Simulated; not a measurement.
# CdSi2Te4Se, a composed functional: a self-consistent calculation at fixed positions

Program: an electronic-structure code (development build), plane waves with its own PAW datasets. The cell is a crystal's, with a point defect. It was generated, and needn't be a real material.

## Input

Lengths are in Å, energies in eV and positions fractional. Keys for the starting density, mixing and convergence are left out.

```yaml
crystal:
  lattice:
    - [0.041501, 6.162751, -0.000801]
    - [6.116428, 0.041501, -0.054813]
    - [3.132087, 3.102902, -6.015639]
  atoms:
    - { symbol: Cd, position: [0.001365, 0.993182, 0.010206] }
    - { symbol: Si, position: [0.752478, 0.26339, 0.501981] }
    - { symbol: Si, position: [0.50454, 0.49021, 0.001203] }
    - { symbol: Te, position: [0.386131, 0.398204, 0.729627] }
    - { symbol: Te, position: [0.584563, 0.125805, 0.274536] }
    - { symbol: Te, position: [0.874641, 0.860699, 0.733026] }
    - { symbol: Te, position: [0.133412, 0.599629, 0.273385] }
    - { symbol: Se, position: [0.901375, 0.379379, 0.72392] }
kpoints:
  mp_grid: { grid: [4, 4, 3], shift: [0.0, 0.5, 0.0] }
magnetization:
  spin_polarized: false
scf:
  occupations: { method: fermi_dirac }
  lower_state_search: "off"
hamiltonian:
  pseudopotentials: { kind: paw }
  xc: { exchange: r2scan, correlation: pbe }
basis:
  ecutwfc: 500
```

## Result

- Free energy: -42998.5932 eV per cell, -5374.8241 eV per atom (its zero depends on the PAW datasets)
- Energy extrapolated to zero smearing: -42998.5307 eV per cell
- Valence electrons: 108
- k-points at the start of the run: 24
- Spin: not polarised

Electrons near each atom are the smooth valence density's integral over a sphere (radii in Å: Cd 1.40, Si 1.40, Te 1.40, Se 1.40). The spheres may overlap, only waves up to 11 Å⁻¹ are summed, and the values aren't ionic charges.

| Atom | Electrons |
|---|---|
| Cd 1 | 18.78 |
| Si 2 | 3.35 |
| Si 3 | 3.29 |
| Te 4 | 14.16 |
| Te 5 | 14.17 |
| Te 6 | 14.13 |
| Te 7 | 14.20 |
| Se 8 | 15.23 |

Long-wave Fourier components of the smooth valence density, as its integral over the cell times exp(-iG·r), in electrons:

| h k l | d, Å | Re | Im |
|---|---|---|---|
| 0 0 1 | 5.987 | 8.08 | 13.2 |
| 0 1 1 | 5.486 | 22.9 | -6.88 |
| 1 0 1 | 5.479 | 1.66 | 8.63 |
| 1 0 0 | 5.479 | 23.0 | 8.23 |
| 0 1 0 | 5.407 | 0.81 | -11.1 |
| 1 1 1 | 4.370 | 29.6 | -1.22 |
| 1 -1 0 | 4.312 | 3.65 | -0.04 |
| 1 1 2 | 3.552 | 17.2 | -31.7 |
| 1 -1 -1 | 3.520 | 22.3 | -29.8 |
| 1 1 0 | 3.509 | 13.0 | 30.4 |
| 1 -1 1 | 3.478 | 18.1 | 27.6 |
| 0 1 2 | 3.370 | 21.6 | 7.70 |
| 1 0 2 | 3.350 | 8.98 | -8.69 |
| 1 0 -1 | 3.350 | 21.7 | -11.9 |

This state isn't known to be the ground state.
